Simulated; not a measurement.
# O8Tb2In2, PBE: a self-consistent calculation at fixed positions

Program: an electronic-structure code (development build), plane waves with its own PAW datasets. The cell is a known structure type with other elements put in, then strained and with its atoms displaced. It was generated, and needn't be a real material.

## Input

Lengths are in Å, energies in eV and positions fractional. Keys for the starting density, mixing and convergence are left out.

```yaml
crystal:
  lattice:
    - [5.25272, -0.081154, -0.074256]
    - [-0.097029, 6.387033, 0.211044]
    - [-0.218735, 0.190558, 5.482126]
  atoms:
    - { symbol: O, position: [0.254401, 0.061389, 0.593284] }
    - { symbol: O, position: [0.771726, 0.140596, 0.8939] }
    - { symbol: O, position: [0.761487, 0.874244, 0.378831] }
    - { symbol: O, position: [0.224831, 0.895472, 0.126563] }
    - { symbol: O, position: [0.276184, 0.402467, 0.07245] }
    - { symbol: O, position: [0.723521, 0.359339, 0.467825] }
    - { symbol: O, position: [0.68747, 0.596165, 0.961961] }
    - { symbol: O, position: [0.25124, 0.581142, 0.552102] }
    - { symbol: Tb, position: [0.462647, 0.643398, 0.252847] }
    - { symbol: Tb, position: [0.500515, 0.330726, 0.771976] }
    - { symbol: In, position: [0.96872, 0.14961, 0.213571] }
    - { symbol: In, position: [0.987646, 0.821532, 0.719066] }
kpoints:
  mp_grid: { grid: [4, 3, 4], shift: [0.0, 0.5, 0.0] }
magnetization:
  spin_polarized: false
scf:
  occupations: { method: fermi_dirac }
  lower_state_search: "off"
hamiltonian:
  pseudopotentials: { kind: paw }
  xc: pbe
basis:
  ecutwfc: 420
```

## Result

- Free energy: -35612.0392 eV per cell, -2967.6699 eV per atom (its zero depends on the PAW datasets)
- Energy extrapolated to zero smearing: -35611.4189 eV per cell
- Valence electrons: 112
- k-points at the start of the run: 26
- Spin: not polarised

Electrons near each atom are the smooth valence density's integral over a sphere (radii in Å: O 0.95, Tb 1.40, In 1.40). The spheres may overlap, only waves up to 11 Å⁻¹ are summed, and the values aren't ionic charges.

| Atom | Electrons |
|---|---|
| O 1 | 5.47 |
| O 2 | 5.68 |
| O 3 | 5.56 |
| O 4 | 5.51 |
| O 5 | 5.60 |
| O 6 | 5.50 |
| O 7 | 5.56 |
| O 8 | 5.56 |
| Tb 9 | 17.34 |
| Tb 10 | 17.32 |
| In 11 | 11.42 |
| In 12 | 11.22 |

Long-wave Fourier components of the smooth valence density, as its integral over the cell times exp(-iG·r), in electrons:

| h k l | d, Å | Re | Im |
|---|---|---|---|
| 0 1 0 | 6.374 | -7.35 | -1.14 |
| 0 0 1 | 5.469 | 1.46 | -1.86 |
| 1 0 0 | 5.244 | -12.3 | -1.17 |
| 0 1 1 | 4.295 | 10.7 | -5.66 |
| 1 -1 0 | 4.105 | 23.0 | 0.13 |
| 0 1 -1 | 4.020 | -14.4 | -5.27 |
| 1 1 0 | 3.996 | 34.0 | 5.69 |
| 1 0 -1 | 3.889 | 1.06 | 1.78 |
| 1 0 1 | 3.690 | -5.31 | 0.81 |
| 1 -1 -1 | 3.425 | -31.4 | 3.98 |
| 1 1 1 | 3.229 | -26.4 | -7.34 |
| 1 1 -1 | 3.224 | 30.0 | 2.18 |
| 0 2 0 | 3.187 | -8.05 | -0.84 |
| 1 -1 1 | 3.158 | 38.7 | 1.40 |

This state isn't known to be the ground state.
